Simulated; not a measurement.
# Ho2S4Na2, PBE +U: a self-consistent calculation at fixed positions

Program: an electronic-structure code (development build), plane waves with its own PAW datasets. The cell matches entry 4030529 of the Crystallography Open Database, at 1.033 times its volume per atom.

## Input

Lengths are in Å, energies in eV and positions fractional. Keys for the starting density, mixing and convergence are left out.

```yaml
crystal:
  lattice:
    - [0.0, 2.30787682, 13.36837556]
    - [-1.99867462, -1.1539283, 13.36837556]
    - [1.99867462, -1.1539283, 13.36837556]
  atoms:
    - { symbol: Ho, position: [0.0, 0.0, 0.0], spin: 4.0 }
    - { symbol: Ho, position: [0.5, 0.5, 0.5], spin: -4.0 }
    - { symbol: S, position: [0.128745, 0.128745, 0.128745] }
    - { symbol: S, position: [0.628745, 0.628745, 0.628745] }
    - { symbol: S, position: [0.371255, 0.371255, 0.371255] }
    - { symbol: S, position: [0.871255, 0.871255, 0.871255] }
    - { symbol: Na, position: [0.25, 0.25, 0.25] }
    - { symbol: Na, position: [0.75, 0.75, 0.75] }
kpoints:
  mp_grid: { grid: [5, 5, 5], shift: [0.0, 0.0, 0.0] }
magnetization:
  spin_polarized: true
scf:
  occupations: { method: fermi_dirac }
hamiltonian:
  pseudopotentials: { kind: paw }
  xc: pbe
  hubbard:
    projectors: all-electron-ortho-atomic
    sites: [{ species: Ho, l: f, u_eff: 4.48 }]
basis:
  ecutwfc: 420
```

## Result

- Free energy: -29233.2265 eV per cell, -3654.1533 eV per atom (its zero depends on the PAW datasets)
- Energy extrapolated to zero smearing: -29233.2264 eV per cell
- Valence electrons: 84
- k-points at the start of the run: 63 (the crystal's symmetry wasn't imposed)
- Spin: collinear
- Total spin moment of the cell: about 0.0 μB

Electrons near each atom are the smooth valence density's integral over a sphere (radii in Å: Ho 1.40, S 1.32, Na 1.40). The spheres may overlap, only waves up to 11 Å⁻¹ are summed, and the values aren't ionic charges. The spin moments are the program's own, from other spheres that don't overlap.

| Atom | Electrons | Spin moment, μB |
|---|---|---|
| Ho 1 | 18.71 | 3.96 |
| Ho 2 | 18.71 | -3.96 |
| S 3 | 5.39 | 0.00 |
| S 4 | 5.39 | 0.00 |
| S 5 | 5.39 | 0.00 |
| S 6 | 5.39 | 0.00 |
| Na 7 | 8.23 | 0.00 |
| Na 8 | 8.23 | 0.00 |

Long-wave Fourier components of the smooth valence density, as its integral over the cell times exp(-iG·r), in electrons:

| h k l | d, Å | Re | Im |
|---|---|---|---|
| 2 2 2 | 6.684 | 23.8 | 0.00 |
| 1 0 1 | 3.411 | 14.4 | 0.00 |
| 1 1 0 | 3.411 | 14.4 | 0.00 |
| 0 1 1 | 3.411 | 14.4 | 0.00 |
| 4 4 4 | 3.342 | 30.3 | 0.00 |
| 2 1 1 | 3.272 | 29.7 | 0.00 |
| 1 1 2 | 3.272 | 29.7 | 0.00 |
| 1 2 1 | 3.272 | 29.7 | 0.00 |
| 3 2 3 | 2.849 | 48.4 | 0.00 |
| 3 3 2 | 2.849 | 48.4 | 0.00 |
| 2 3 3 | 2.849 | 48.4 | 0.00 |
| 4 3 3 | 2.621 | 9.69 | 0.00 |
| 3 3 4 | 2.621 | 9.69 | 0.00 |
| 3 4 3 | 2.621 | 9.69 | 0.00 |

This state isn't known to be the ground state. An open f shell has many self-consistent states, and a run often ends in a higher one.
